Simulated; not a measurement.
# Ca2Au2Bi2, PBE: a self-consistent calculation at fixed positions

Program: an electronic-structure code (development build), plane waves with its own PAW datasets. The cell is a slab in vacuum. It was generated, and needn't be a real material.

## Input

Lengths are in Å, energies in eV and positions fractional. Keys for the starting density, mixing and convergence are left out.

```yaml
crystal:
  lattice:
    - [4.938234, 0.0, 0.0]
    - [-0.178678, -6.822645, 0.0]
    - [0.0, 0.0, 12.221824]
  atoms:
    - { symbol: Ca, position: [0.234228, 0.245227, 0.08227] }
    - { symbol: Ca, position: [0.754633, 0.734883, 0.298919] }
    - { symbol: Au, position: [0.791818, 0.490588, 0.097641] }
    - { symbol: Au, position: [0.247348, 0.995319, 0.298345] }
    - { symbol: Bi, position: [0.264587, 0.776464, 0.101528] }
    - { symbol: Bi, position: [0.755249, 0.255796, 0.275427] }
kpoints:
  mp_grid: { grid: [4, 3, 1], shift: [0.0, 0.5, 0.0] }
magnetization:
  spin_polarized: false
scf:
  occupations: { method: fermi_dirac }
  lower_state_search: "off"
hamiltonian:
  pseudopotentials: { kind: paw }
  xc: pbe
basis:
  ecutwfc: 420
```

## Result

- Free energy: -54726.8537 eV per cell, -9121.1423 eV per atom (its zero depends on the PAW datasets)
- Energy extrapolated to zero smearing: -54726.8095 eV per cell
- Valence electrons: 88
- k-points at the start of the run: 7
- Spin: not polarised

Electrons near each atom are the smooth valence density's integral over a sphere (radii in Å: Ca 1.40, Au 1.40, Bi 1.40). The spheres may overlap, only waves up to 11 Å⁻¹ are summed, and the values aren't ionic charges.

| Atom | Electrons |
|---|---|
| Ca 1 | 8.41 |
| Ca 2 | 8.39 |
| Au 3 | 17.86 |
| Au 4 | 17.81 |
| Bi 5 | 12.84 |
| Bi 6 | 12.89 |

Long-wave Fourier components of the smooth valence density, as the integral over the cell of the density times exp(-iG·r), in electrons:

| h k l | d, Å | Re | Im |
|---|---|---|---|
| 0 0 1 | 12.222 | 24.2 | -64.7 |
| 0 1 0 | 6.823 | 1.17 | -0.71 |
| 0 0 2 | 6.111 | -19.1 | -16.8 |
| 0 1 1 | 5.957 | -18.0 | -4.86 |
| 0 1 -1 | 5.957 | -15.0 | 8.18 |
| 1 0 0 | 4.936 | 4.67 | -0.47 |
| 1 0 1 | 4.577 | 4.46 | -5.23 |
| 1 0 -1 | 4.577 | 1.30 | 0.50 |
| 0 1 2 | 4.552 | -13.8 | 23.9 |
| 0 1 -2 | 4.552 | -18.4 | -17.3 |
| 0 0 3 | 4.074 | 14.5 | -8.36 |
| 1 -1 0 | 4.050 | -11.8 | -29.3 |
| 1 1 0 | 3.951 | 4.33 | -32.8 |
| 1 -1 1 | 3.845 | -28.2 | 2.24 |

This state isn't known to be the ground state.
